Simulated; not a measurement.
# Ba4Sn2Ga2N2, r2SCAN: a self-consistent calculation at fixed positions

Program: an electronic-structure code (development build), plane waves with its own PAW datasets. The cell is a known structure type with other elements put in, then strained and with its atoms displaced. It was generated, and needn't be a real material.

## Input

Lengths are in Å, energies in eV and positions fractional. Keys for the starting density, mixing and convergence are left out.

```yaml
crystal:
  lattice:
    - [7.236231, -0.007831, 0.008099]
    - [-0.004548, 4.179982, 0.003458]
    - [-2.997197, 0.010494, 8.77427]
  atoms:
    - { symbol: Ba, position: [0.796553, 0.22565, 0.014854] }
    - { symbol: Ba, position: [0.21218, 0.710675, 0.975843] }
    - { symbol: Ba, position: [0.7933, 0.262297, 0.612679] }
    - { symbol: Ba, position: [0.187211, 0.787344, 0.364025] }
    - { symbol: Sn, position: [0.371227, 0.260859, 0.72415] }
    - { symbol: Sn, position: [0.656649, 0.79462, 0.284435] }
    - { symbol: Ga, position: [0.425611, 0.236482, 0.244136] }
    - { symbol: Ga, position: [0.570787, 0.785293, 0.773066] }
    - { symbol: "N", position: [0.211934, 0.294052, 0.164076] }
    - { symbol: "N", position: [0.78065, 0.741465, 0.797345] }
kpoints:
  mp_grid: { grid: [3, 4, 2], shift: [0.0, 0.5, 0.5] }
magnetization:
  spin_polarized: false
scf:
  occupations: { method: cold, width: 0.2236 }
  lower_state_search: "off"
hamiltonian:
  pseudopotentials: { kind: paw }
  xc: r2scan
basis:
  ecutwfc: 500
```

## Result

- Free energy: -44286.4360 eV per cell, -4428.6436 eV per atom (its zero depends on the PAW datasets)
- Energy extrapolated to zero smearing: -44286.4591 eV per cell
- Valence electrons: 104
- k-points at the start of the run: 12
- Spin: not polarised

Electrons near each atom are the smooth valence density's integral over a sphere (radii in Å: Ba 1.40, Sn 1.40, Ga 1.40, N 1.02). The spheres may overlap, only waves up to 11 Å⁻¹ are summed, and the values aren't ionic charges.

| Atom | Electrons |
|---|---|
| Ba 1 | 7.43 |
| Ba 2 | 7.47 |
| Ba 3 | 7.41 |
| Ba 4 | 7.38 |
| Sn 5 | 12.52 |
| Sn 6 | 12.45 |
| Ga 7 | 13.64 |
| Ga 8 | 13.87 |
| N 9 | 5.27 |
| N 10 | 5.30 |

Long-wave Fourier components of the smooth valence density, as its integral over the cell times exp(-iG·r), in electrons:

| h k l | d, Å | Re | Im |
|---|---|---|---|
| 0 0 1 | 8.778 | 6.11 | 0.16 |
| 1 0 0 | 6.850 | -25.9 | 1.39 |
| 1 0 -1 | 6.513 | 10.4 | 0.32 |
| 1 0 1 | 4.714 | -5.23 | -4.27 |
| 1 0 -2 | 4.394 | 33.6 | 1.63 |
| 0 0 2 | 4.389 | -35.3 | 2.60 |
| 0 1 0 | 4.180 | 4.35 | -0.70 |
| 0 1 1 | 3.776 | -4.42 | -2.29 |
| 0 1 -1 | 3.772 | 1.08 | 2.84 |
| 2 0 -1 | 3.609 | 5.25 | -2.80 |
| 1 -1 0 | 3.571 | 10.0 | 2.88 |
| 1 1 0 | 3.566 | -17.6 | 6.14 |
| 1 -1 -1 | 3.522 | 3.50 | 4.28 |
| 1 1 -1 | 3.514 | -6.27 | 0.14 |

This state isn't known to be the ground state.
